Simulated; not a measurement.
# Nb2O8Cu2K4, LDA: a self-consistent calculation at fixed positions

Program: an electronic-structure code (development build), plane waves with its own PAW datasets. The cell is a known structure type with other elements put in, then strained and with its atoms displaced. It was generated, and needn't be a real material.

## Input

Lengths are in Å, energies in eV and positions fractional. Keys for the starting density, mixing and convergence are left out.

```yaml
crystal:
  lattice:
    - [-4.930765, -0.045271, 0.016614]
    - [2.430704, -0.216756, 10.870055]
    - [2.518591, 5.799642, -0.143107]
  atoms:
    - { symbol: Nb, position: [0.614271, 0.265923, 0.244768] }
    - { symbol: Nb, position: [0.365886, 0.736839, 0.746941] }
    - { symbol: O, position: [0.510578, 0.360533, 0.456896] }
    - { symbol: O, position: [0.852168, 0.35618, 0.0646] }
    - { symbol: O, position: [0.199111, 0.121959, 0.015738] }
    - { symbol: O, position: [0.922309, 0.147513, 0.460579] }
    - { symbol: O, position: [0.481687, 0.625937, 0.543617] }
    - { symbol: O, position: [0.14306, 0.633066, 0.950729] }
    - { symbol: O, position: [0.775764, 0.879437, 0.942272] }
    - { symbol: O, position: [0.113858, 0.868664, 0.551726] }
    - { symbol: Cu, position: [0.132718, 0.25147, 0.251067] }
    - { symbol: Cu, position: [0.907354, 0.761113, 0.766265] }
    - { symbol: K, position: [0.489597, 0.905881, 0.263467] }
    - { symbol: K, position: [0.817741, 0.595496, 0.271359] }
    - { symbol: K, position: [0.56601, 0.108927, 0.760972] }
    - { symbol: K, position: [0.203225, 0.401557, 0.730446] }
kpoints:
  mp_grid: { grid: [4, 2, 3], shift: [0.5, 0.5, 0.0] }
magnetization:
  spin_polarized: false
scf:
  occupations: { method: fermi_dirac }
  lower_state_search: "off"
hamiltonian:
  pseudopotentials: { kind: paw }
  xc: lda
basis:
  ecutwfc: 420
```

## Result

- Free energy: -32422.9134 eV per cell, -2026.4321 eV per atom (its zero depends on the PAW datasets)
- Energy extrapolated to zero smearing: -32422.9133 eV per cell
- Valence electrons: 148
- k-points at the start of the run: 12
- Spin: not polarised

Electrons near each atom are the smooth valence density's integral over a sphere (radii in Å: Nb 1.40, O 0.95, Cu 1.40, K 1.40). The spheres may overlap, only waves up to 11 Å⁻¹ are summed, and the values aren't ionic charges.

| Atom | Electrons |
|---|---|
| Nb 1 | 11.43 |
| Nb 2 | 11.30 |
| O 3 | 5.55 |
| O 4 | 5.54 |
| O 5 | 5.38 |
| O 6 | 5.43 |
| O 7 | 5.45 |
| O 8 | 5.46 |
| O 9 | 5.42 |
| O 10 | 5.44 |
| Cu 11 | 19.02 |
| Cu 12 | 18.76 |
| K 13 | 7.79 |
| K 14 | 7.80 |
| K 15 | 7.80 |
| K 16 | 7.80 |

Long-wave Fourier components of the smooth valence density, as its integral over the cell times exp(-iG·r), in electrons:

| h k l | d, Å | Re | Im |
|---|---|---|---|
| 0 1 0 | 10.870 | -0.73 | -1.82 |
| 0 0 1 | 5.772 | -0.43 | 1.35 |
| 0 2 0 | 5.435 | -49.5 | 2.65 |
| 0 1 -1 | 5.196 | 49.7 | -1.68 |
| 0 1 1 | 5.005 | -43.4 | 3.77 |
| 1 0 -1 | 4.488 | 8.18 | -0.72 |
| 1 -1 -1 | 4.446 | -10.0 | 0.15 |
| 1 -1 0 | 4.421 | 7.65 | -0.68 |
| 1 0 0 | 4.400 | 11.4 | -3.07 |
| 0 2 -1 | 4.049 | -3.25 | -0.85 |
| 1 1 -1 | 3.903 | 15.2 | -3.56 |
| 0 2 1 | 3.870 | 1.81 | -1.35 |
| 1 -2 0 | 3.847 | -12.8 | 3.95 |
| 1 -2 -1 | 3.822 | -11.8 | 0.95 |

This state isn't known to be the ground state.
